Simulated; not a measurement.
# Cl6HfTe4, r2SCAN: a self-consistent calculation at fixed positions

Program: an electronic-structure code (development build), plane waves with its own PAW datasets. The cell is strained, with displaced atoms. It was generated, and needn't be a real material.

## Input

Lengths are in Å, energies in eV and positions fractional. Keys for the starting density, mixing and convergence are left out.

```yaml
crystal:
  lattice:
    - [6.651849, 0.121142, 0.030887]
    - [0.736589, 6.517425, -0.020031]
    - [1.978922, 1.933331, 7.012558]
  atoms:
    - { symbol: Cl, position: [0.130052, 0.650658, 0.099955] }
    - { symbol: Cl, position: [0.875898, 0.351081, 0.89573] }
    - { symbol: Hf, position: [0.016467, 0.994099, 0.012112] }
    - { symbol: Cl, position: [0.217247, 0.06559, 0.691243] }
    - { symbol: Cl, position: [0.784658, 0.982997, 0.332178] }
    - { symbol: Cl, position: [0.278668, 0.134704, 0.082227] }
    - { symbol: Cl, position: [0.73433, 0.893027, 0.898489] }
    - { symbol: Te, position: [0.546047, 0.430782, 0.276594] }
    - { symbol: Te, position: [0.495806, 0.600004, 0.702261] }
    - { symbol: Te, position: [0.271212, 0.668265, 0.462347] }
    - { symbol: Te, position: [0.72548, 0.288748, 0.580755] }
kpoints:
  mp_grid: { grid: [3, 3, 3], shift: [0.5, 0.5, 0.5] }
magnetization:
  spin_polarized: false
scf:
  occupations: { method: gaussian, width: 0.1385 }
  lower_state_search: "off"
hamiltonian:
  pseudopotentials: { kind: paw }
  xc: r2scan
basis:
  ecutwfc: 500
```

## Result

- Free energy: -50224.7266 eV per cell, -4565.8842 eV per atom (its zero depends on the PAW datasets)
- Energy extrapolated to zero smearing: -50224.7266 eV per cell
- Valence electrons: 132
- k-points at the start of the run: 14
- Spin: not polarised

Electrons near each atom are the smooth valence density's integral over a sphere (radii in Å: Cl 1.28, Hf 1.40, Te 1.40). The spheres may overlap, only waves up to 11 Å⁻¹ are summed, and the values aren't ionic charges.

| Atom | Electrons |
|---|---|
| Cl 1 | 6.36 |
| Cl 2 | 6.31 |
| Hf 3 | 24.22 |
| Cl 4 | 6.31 |
| Cl 5 | 6.28 |
| Cl 6 | 6.31 |
| Cl 7 | 6.26 |
| Te 8 | 14.05 |
| Te 9 | 14.13 |
| Te 10 | 14.12 |
| Te 11 | 14.01 |

Long-wave Fourier components of the smooth valence density, as its integral over the cell times exp(-iG·r), in electrons:

| h k l | d, Å | Re | Im |
|---|---|---|---|
| 0 0 1 | 7.010 | 5.92 | 2.47 |
| 1 0 0 | 6.392 | 1.30 | 0.99 |
| 0 1 0 | 6.283 | 2.57 | -0.74 |
| 1 0 1 | 5.439 | 29.2 | -4.71 |
| 0 1 1 | 5.426 | 33.4 | -0.27 |
| 1 1 1 | 4.739 | 10.8 | -5.43 |
| 1 1 0 | 4.618 | 60.1 | -2.12 |
| 1 -1 0 | 4.356 | 19.1 | 0.04 |
| 1 0 -1 | 4.232 | 38.2 | -0.66 |
| 0 1 -1 | 4.174 | 30.4 | -1.00 |
| 1 -1 -1 | 3.717 | 35.8 | -4.01 |
| 1 -1 1 | 3.682 | 20.2 | -9.77 |
| 0 0 2 | 3.505 | 15.6 | -8.10 |
| 1 1 2 | 3.474 | 4.19 | -1.61 |

This state isn't known to be the ground state.
